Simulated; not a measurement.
# P2SrCu2, r2SCAN0: a self-consistent calculation at fixed positions

Program: an electronic-structure code (development build), plane waves with its own PAW datasets. The cell is a known structure type with other elements put in, at an estimated volume. It was generated, and needn't be a real material.

## Input

Lengths are in Å, energies in eV and positions fractional. Keys for the starting density, mixing and convergence are left out.

```yaml
crystal:
  lattice:
    - [0.0, 4.039449, 0.0]
    - [4.039449, 0.0, 0.0]
    - [2.019725, 2.019725, -5.576403]
  atoms:
    - { symbol: P, position: [0.375, 0.375, 0.25] }
    - { symbol: P, position: [0.625, 0.625, 0.75] }
    - { symbol: Sr, position: [0.0, 0.0, 0.0] }
    - { symbol: Cu, position: [0.75, 0.25, 0.5], spin: 1.0 }
    - { symbol: Cu, position: [0.25, 0.75, 0.5], spin: -1.0 }
kpoints:
  mp_grid: { grid: [3, 3, 2], shift: [0, 0, 0] }
magnetization:
  spin_polarized: true
scf:
  occupations: { method: fermi_dirac }
hamiltonian:
  pseudopotentials: { kind: paw }
  xc: r2scan0
basis:
  ecutwfc: 500
```

## Result

The hybrid ran on the mesh above. Its free energy and density were then corrected to a 5×5×3 mesh, by adding the change that an r2SCAN run showed between the two meshes.

- Free energy: -18333.7177 eV per cell, -3666.7435 eV per atom (its zero depends on the PAW datasets)
- Valence electrons: 58
- Spin: collinear
- Total spin moment of the cell: about 0.1 μB

Electrons near each atom are the smooth valence density's integral over a sphere (radii in Å: P 1.39, Sr 1.40, Cu 1.40). The spheres may overlap, only waves up to 11 Å⁻¹ are summed, and the values aren't ionic charges. The spin moments are the program's own, from other spheres that don't overlap.

| Atom | Electrons | Spin moment, μB |
|---|---|---|
| P 1 | 4.52 | 0.03 |
| P 2 | 4.52 | 0.03 |
| Sr 3 | 8.01 | 0.00 |
| Cu 4 | 18.57 | 0.01 |
| Cu 5 | 18.57 | 0.01 |

Long-wave Fourier components of the smooth valence density, as its integral over the cell times exp(-iG·r), in electrons:

| h k l | d, Å | Re | Im |
|---|---|---|---|
| 0 0 1 | 5.576 | -27.3 | 0.00 |
| 0 1 1 | 3.798 | 2.07 | 0.00 |
| 1 0 1 | 3.798 | 2.05 | 0.00 |
| 0 1 0 | 3.798 | 2.09 | 0.00 |
| 1 0 0 | 3.798 | 2.08 | 0.00 |
| 1 1 1 | 2.856 | -21.2 | 0.00 |
| 1 -1 0 | 2.856 | -21.2 | 0.00 |
| 0 0 2 | 2.788 | 29.3 | 0.00 |
| 0 1 2 | 2.736 | 6.06 | 0.00 |
| 0 1 -1 | 2.736 | 6.09 | 0.00 |
| 1 0 2 | 2.736 | 6.07 | 0.00 |
| 1 0 -1 | 2.736 | 6.10 | 0.00 |
| 1 1 0 | 2.542 | 30.6 | 0.00 |
| 1 1 2 | 2.542 | 30.6 | 0.00 |

This state isn't known to be the ground state.
